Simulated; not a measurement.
# FeO3Sr, r2SCAN0: a self-consistent calculation at fixed positions

Program: an electronic-structure code (development build), plane waves with its own PAW datasets. The cell is a known structure type with other elements put in, at an estimated volume. It was generated, and needn't be a real material.

## Input

Lengths are in Å, energies in eV and positions fractional. Keys for the starting density, mixing and convergence are left out.

```yaml
crystal:
  lattice:
    - [3.907604, 0.0, 0.0]
    - [0.0, 3.907604, 0.0]
    - [0.0, 0.0, 3.907604]
  atoms:
    - { symbol: Fe, position: [0.5, 0.5, 0.5] }
    - { symbol: O, position: [0.5, 0.5, 0.0] }
    - { symbol: O, position: [0.0, 0.5, 0.5] }
    - { symbol: O, position: [0.5, 0.0, 0.5] }
    - { symbol: Sr, position: [0.0, 0.0, 0.0] }
kpoints:
  mp_grid: { grid: [3, 3, 3], shift: [0, 0, 0] }
magnetization:
  spin_polarized: false
scf:
  occupations: { method: fermi_dirac }
hamiltonian:
  pseudopotentials: { kind: paw }
  xc: r2scan0
basis:
  ecutwfc: 500
```

## Result

The hybrid ran on the mesh above. Its free energy and density were then corrected to a 5×5×5 mesh, by adding the change that an r2SCAN run showed between the two meshes.

- Free energy: -9742.0967 eV per cell, -1948.4193 eV per atom (its zero depends on the PAW datasets)
- Valence electrons: 44
- k-points at the start of the run: 4
- Spin: not polarised

Electrons near each atom are the smooth valence density's integral over a sphere (radii in Å: Fe 1.40, O 0.95, Sr 1.40). The spheres may overlap, only waves up to 11 Å⁻¹ are summed, and the values aren't ionic charges.

| Atom | Electrons |
|---|---|
| Fe 1 | 16.42 |
| O 2 | 5.67 |
| O 3 | 5.67 |
| O 4 | 5.67 |
| Sr 5 | 7.98 |

Long-wave Fourier components of the smooth valence density, as its integral over the cell times exp(-iG·r), in electrons:

| h k l | d, Å | Re | Im |
|---|---|---|---|
| 0 0 1 | 3.908 | -11.8 | 0.00 |
| 0 1 0 | 3.908 | -11.8 | 0.00 |
| 1 0 0 | 3.908 | -11.8 | 0.00 |
| 0 1 1 | 2.763 | 10.6 | 0.00 |
| 0 1 -1 | 2.763 | 10.6 | 0.00 |
| 1 0 1 | 2.763 | 10.6 | 0.00 |
| 1 0 -1 | 2.763 | 10.6 | 0.00 |
| 1 1 0 | 2.763 | 10.6 | 0.00 |
| 1 -1 0 | 2.763 | 10.6 | 0.00 |
| 1 1 1 | 2.256 | 4.28 | 0.00 |
| 1 1 -1 | 2.256 | 4.28 | 0.00 |
| 1 -1 1 | 2.256 | 4.28 | 0.00 |
| 1 -1 -1 | 2.256 | 4.28 | 0.00 |
| 0 0 2 | 1.954 | 18.9 | 0.00 |

This state isn't known to be the ground state.
